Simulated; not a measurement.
# CdNb3, r2SCAN: a self-consistent calculation at fixed positions

Program: an electronic-structure code (development build), plane waves with its own PAW datasets. The cell is a known structure type with other elements put in, at an estimated volume. It was generated, and needn't be a real material.

## Input

Lengths are in Å, energies in eV and positions fractional. Keys for the starting density, mixing and convergence are left out.

```yaml
crystal:
  lattice:
    - [5.208532, 0.0, 0.0]
    - [0.0, 5.208532, 0.0]
    - [0.0, 0.0, 5.208532]
  atoms:
    - { symbol: Cd, position: [0.0, 0.0, 0.0] }
    - { symbol: Nb, position: [0.5, 0.0, 0.5] }
    - { symbol: Nb, position: [0.0, 0.5, 0.5] }
    - { symbol: Nb, position: [0.5, 0.5, 0.0] }
kpoints:
  mp_grid: { grid: [4, 4, 4], shift: [0.5, 0.5, 0.5] }
magnetization:
  spin_polarized: false
scf:
  occupations: { method: fermi_dirac }
  lower_state_search: "off"
hamiltonian:
  pseudopotentials: { kind: paw }
  xc: r2scan
basis:
  ecutwfc: 500
```

## Result

- Free energy: -21948.9714 eV per cell, -5487.2429 eV per atom (its zero depends on the PAW datasets)
- Energy extrapolated to zero smearing: -21948.8204 eV per cell
- Valence electrons: 59
- k-points at the start of the run: 4
- Spin: not polarised

Electrons near each atom are the smooth valence density's integral over a sphere (radii in Å: Cd 1.40, Nb 1.40). The spheres may overlap, only waves up to 11 Å⁻¹ are summed, and the values aren't ionic charges.

| Atom | Electrons |
|---|---|
| Cd 1 | 18.49 |
| Nb 2 | 10.68 |
| Nb 3 | 10.68 |
| Nb 4 | 10.68 |

Long-wave Fourier components of the smooth valence density, as its integral over the cell times exp(-iG·r), in electrons:

| h k l | d, Å | Re | Im |
|---|---|---|---|
| 0 0 1 | 5.208 | 7.11 | 0.00 |
| 0 1 0 | 5.208 | 7.11 | 0.00 |
| 1 0 0 | 5.208 | 7.11 | 0.00 |
| 0 1 1 | 3.683 | 7.15 | 0.00 |
| 0 1 -1 | 3.683 | 7.15 | 0.00 |
| 1 0 1 | 3.683 | 7.15 | 0.00 |
| 1 0 -1 | 3.683 | 7.15 | 0.00 |
| 1 1 0 | 3.683 | 7.15 | 0.00 |
| 1 -1 0 | 3.683 | 7.15 | 0.00 |
| 1 1 1 | 3.007 | 33.2 | 0.00 |
| 1 1 -1 | 3.007 | 33.2 | 0.00 |
| 1 -1 1 | 3.007 | 33.2 | 0.00 |
| 1 -1 -1 | 3.007 | 33.2 | 0.00 |
| 0 0 2 | 2.604 | 28.8 | 0.00 |

This state isn't known to be the ground state.
